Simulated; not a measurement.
# CsBr, r2SCAN: a self-consistent calculation at fixed positions

Program: an electronic-structure code (development build), plane waves with its own PAW datasets. The cell is a known structure type with other elements put in, at an estimated volume. It was generated, and needn't be a real material.

## Input

Lengths are in Å, energies in eV and positions fractional. Keys for the starting density, mixing and convergence are left out.

```yaml
crystal:
  lattice:
    - [0.0, 3.458695, 3.458695]
    - [3.458695, 0.0, 3.458695]
    - [3.458695, 3.458695, 0.0]
  atoms:
    - { symbol: Cs, position: [0.0, 0.0, 0.0] }
    - { symbol: Br, position: [0.5, 0.5, 0.5] }
kpoints:
  mp_grid: { grid: [5, 5, 5], shift: [0.0, 0.0, 0.0] }
magnetization:
  spin_polarized: false
scf:
  occupations: { method: methfessel_paxton, width: 0.0441 }
  lower_state_search: "off"
hamiltonian:
  pseudopotentials: { kind: paw }
  xc: r2scan
basis:
  ecutwfc: 500
```

## Result

- Free energy: -8482.6988 eV per cell, -4241.3494 eV per atom (its zero depends on the PAW datasets)
- Energy extrapolated to zero smearing: -8482.6988 eV per cell
- Valence electrons: 16
- k-points at the start of the run: 10
- Spin: not polarised

Electrons near each atom are the smooth valence density's integral over a sphere (radii in Å: Cs 1.40, Br 1.40). The spheres may overlap, only waves up to 11 Å⁻¹ are summed, and the values aren't ionic charges.

| Atom | Electrons |
|---|---|
| Cs 1 | 6.71 |
| Br 2 | 6.15 |

Long-wave Fourier components of the smooth valence density, as its integral over the cell times exp(-iG·r), in electrons:

| h k l | d, Å | Re | Im |
|---|---|---|---|
| 0 1 0 | 3.994 | 0.28 | 0.00 |
| 1 0 0 | 3.994 | 0.28 | 0.00 |
| 1 1 1 | 3.994 | 0.28 | 0.00 |
| 0 0 1 | 3.994 | 0.28 | 0.00 |
| 1 1 0 | 3.459 | 7.58 | 0.00 |
| 0 1 1 | 3.459 | 7.58 | 0.00 |
| 1 0 1 | 3.459 | 7.58 | 0.00 |
| 0 1 -1 | 2.446 | 3.46 | 0.00 |
| 1 0 -1 | 2.446 | 3.46 | 0.00 |
| 1 2 1 | 2.446 | 3.46 | 0.00 |
| 1 -1 0 | 2.446 | 3.46 | 0.00 |
| 2 1 1 | 2.446 | 3.46 | 0.00 |
| 1 1 2 | 2.446 | 3.46 | 0.00 |
| 0 2 1 | 2.086 | -0.09 | 0.00 |

This state isn't known to be the ground state.
